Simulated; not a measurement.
# LuS2Rb, PBE: a self-consistent calculation at fixed positions

Program: an electronic-structure code (development build), plane waves with its own PAW datasets. The cell matches entry 4030790 of the Crystallography Open Database, at 1.008 times its volume per atom.

## Input

Lengths are in Å, energies in eV and positions fractional. Keys for the starting density, mixing and convergence are left out.

```yaml
crystal:
  lattice:
    - [2.000496, 3.464953, 0.0]
    - [-2.000496, 3.464953, 0.0]
    - [0.0, -2.309969, 7.631728]
  atoms:
    - { symbol: Lu, position: [0.5, 0.5, 0.5] }
    - { symbol: S, position: [0.2303, 0.2303, 0.6909] }
    - { symbol: S, position: [0.7697, 0.7697, 0.3091] }
    - { symbol: Rb, position: [0.0, 0.0, 0.0] }
kpoints:
  mp_grid: { grid: [5, 5, 3], shift: [0.0, 0.0, 0.0] }
magnetization:
  spin_polarized: false
scf:
  occupations: { method: cold, width: 0.1493 }
  lower_state_search: "off"
hamiltonian:
  pseudopotentials: { kind: paw }
  xc: pbe
basis:
  ecutwfc: 420
```

## Result

- Free energy: -19811.1762 eV per cell, -4952.7940 eV per atom (its zero depends on the PAW datasets)
- Energy extrapolated to zero smearing: -19811.1762 eV per cell
- Valence electrons: 46
- k-points at the start of the run: 24
- Spin: not polarised

Electrons near each atom are the smooth valence density's integral over a sphere (radii in Å: Lu 1.40, S 1.32, Rb 1.40). The spheres may overlap, only waves up to 11 Å⁻¹ are summed, and the values aren't ionic charges.

| Atom | Electrons |
|---|---|
| Lu 1 | 22.78 |
| S 2 | 5.40 |
| S 3 | 5.40 |
| Rb 4 | 7.49 |

Long-wave Fourier components of the smooth valence density, as its integral over the cell times exp(-iG·r), in electrons:

| h k l | d, Å | Re | Im |
|---|---|---|---|
| 0 0 1 | 7.632 | -19.4 | 0.00 |
| 0 0 2 | 3.816 | 19.1 | 0.00 |
| 0 1 0 | 3.426 | -12.7 | 0.00 |
| 1 0 0 | 3.426 | -12.7 | 0.00 |
| 1 1 -1 | 3.426 | -12.7 | 0.00 |
| 0 1 -1 | 3.316 | 16.7 | 0.00 |
| 1 1 0 | 3.316 | 16.7 | 0.00 |
| 1 0 -1 | 3.316 | 16.7 | 0.00 |
| 0 1 1 | 2.964 | 25.8 | 0.00 |
| 1 0 1 | 2.964 | 25.8 | 0.00 |
| 1 1 -2 | 2.964 | 25.8 | 0.00 |
| 0 1 -2 | 2.763 | -9.95 | 0.00 |
| 1 0 -2 | 2.763 | -9.95 | 0.00 |
| 1 1 1 | 2.763 | -9.95 | 0.00 |

This state isn't known to be the ground state.
